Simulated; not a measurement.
# C2, PBE: a self-consistent calculation at fixed positions

Program: an electronic-structure code (development build), plane waves with its own PAW datasets. The system is an isolated atom, molecule or cluster in a periodic box.

## Input

Lengths are in Å, energies in eV and positions fractional. Keys for the starting density, mixing and convergence are left out.

```yaml
crystal:
  lattice:
    - [9.582601, 0.0, 0.0]
    - [0.0, 7.451632, 0.0]
    - [0.0, 0.0, 9.019242]
  atoms:
    - { symbol: C, position: [0.743954, 0.14004, 0.096788] }
    - { symbol: C, position: [0.681378, 0.283681, 0.940779] }
kpoints:
  mp_grid: { grid: [1, 1, 1], shift: [0.0, 0.0, 0.0] }
magnetization:
  spin_polarized: false
scf:
  occupations: { method: fermi_dirac }
  lower_state_search: "off"
hamiltonian:
  pseudopotentials: { kind: paw }
  xc: pbe
basis:
  ecutwfc: 420
```

## Result

- Free energy: -489.5757 eV per cell, -244.7879 eV per atom (its zero depends on the PAW datasets)
- Energy extrapolated to zero smearing: -489.4131 eV per cell
- Valence electrons: 8
- k-points at the start of the run: 1
- Spin: not polarised

Electrons near each atom are the smooth valence density's integral over a sphere (radii in Å: C 1.06). The spheres may overlap, only waves up to 11 Å⁻¹ are summed, and the values aren't ionic charges.

| Atom | Electrons |
|---|---|
| C 1 | 3.01 |
| C 2 | 3.01 |

Long-wave Fourier components of the smooth valence density, as its integral over the cell times exp(-iG·r), in electrons:

| h k l | d, Å | Re | Im |
|---|---|---|---|
| 1 0 0 | 9.583 | -1.70 | 7.13 |
| 0 0 1 | 9.019 | 6.44 | -0.76 |
| 0 1 0 | 7.452 | 1.52 | -6.22 |
| 1 0 1 | 6.568 | -0.61 | 5.24 |
| 1 0 -1 | 6.568 | -2.29 | 6.23 |
| 1 1 0 | 5.882 | 5.79 | 2.97 |
| 1 -1 0 | 5.882 | -5.27 | 0.03 |
| 0 1 1 | 5.745 | 0.81 | -6.63 |
| 0 1 -1 | 5.745 | 1.32 | -3.53 |
| 1 1 1 | 4.927 | 5.72 | 2.13 |
| 1 1 -1 | 4.927 | 3.74 | 2.52 |
| 1 -1 1 | 4.927 | -2.44 | 0.30 |
| 1 -1 -1 | 4.927 | -6.16 | -0.70 |
| 2 0 0 | 4.791 | -5.08 | -2.57 |

This state isn't known to be the ground state.
